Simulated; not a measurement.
# Sm2Ge2, PBE: a self-consistent calculation at fixed positions

Program: an electronic-structure code (development build), plane waves with its own PAW datasets. The cell is a known structure type with other elements put in, at an estimated volume. It was generated, and needn't be a real material.

## Input

Lengths are in Å, energies in eV and positions fractional. Keys for the starting density, mixing and convergence are left out.

```yaml
crystal:
  lattice:
    - [0.0, 5.81848708, 5.81848708]
    - [2.90924354, 0.0, 2.90924354]
    - [2.90924354, 2.90924354, 0.0]
  atoms:
    - { symbol: Sm, position: [0.0, 0.0, 0.0], spin: 5.0 }
    - { symbol: Sm, position: [0.5, 0.0, 0.0], spin: -5.0 }
    - { symbol: Ge, position: [0.25, 0.5, 0.5], spin: 0.0 }
    - { symbol: Ge, position: [0.75, 0.5, 0.5], spin: 0.0 }
kpoints:
  mp_grid: { grid: [3, 5, 5], shift: [0.5, 0.0, 0.0] }
magnetization:
  spin_polarized: true
scf:
  occupations: { method: gaussian, width: 0.0233 }
hamiltonian:
  pseudopotentials: { kind: paw }
  xc: pbe
basis:
  ecutwfc: 420
```

## Result

- Free energy: -25080.1557 eV per cell, -6270.0389 eV per atom (its zero depends on the PAW datasets)
- Energy extrapolated to zero smearing: -25080.1530 eV per cell
- Valence electrons: 60
- k-points at the start of the run: 38 (the crystal's symmetry wasn't imposed)
- Spin: collinear
- Total spin moment of the cell: about 0.0 μB

Electrons near each atom are the smooth valence density's integral over a sphere (radii in Å: Sm 1.40, Ge 1.40). The spheres may overlap, only waves up to 11 Å⁻¹ are summed, and the values aren't ionic charges. The spin moments are the program's own, from other spheres that don't overlap.

| Atom | Electrons | Spin moment, μB |
|---|---|---|
| Sm 1 | 13.73 | 5.42 |
| Sm 2 | 13.73 | -5.42 |
| Ge 3 | 12.96 | 0.00 |
| Ge 4 | 12.96 | 0.00 |

Long-wave Fourier components of the smooth valence density, as the integral over the cell of the density times exp(-iG·r), in electrons:

| h k l | d, Å | Re | Im |
|---|---|---|---|
| 0 0 1 | 3.359 | -1.40 | 0.00 |
| 0 1 0 | 3.359 | -1.40 | 0.00 |
| 2 0 0 | 3.359 | -1.44 | 0.00 |
| 2 1 1 | 3.359 | -1.40 | 0.00 |
| 0 1 1 | 2.909 | 35.8 | 0.00 |
| 2 0 1 | 2.909 | 35.8 | 0.00 |
| 2 1 0 | 2.909 | 35.8 | 0.00 |
| 0 1 -1 | 2.057 | 25.6 | 0.00 |
| 2 0 -1 | 2.057 | 25.6 | 0.00 |
| 2 1 2 | 2.057 | 25.6 | 0.00 |
| 2 -1 0 | 2.057 | 25.6 | 0.00 |
| 2 2 1 | 2.057 | 25.6 | 0.00 |
| 4 1 1 | 2.057 | 25.6 | 0.00 |
| 0 1 2 | 1.754 | -5.04 | 0.00 |

This state isn't known to be the ground state. An open f shell has many self-consistent states, and a run often ends in a higher one.
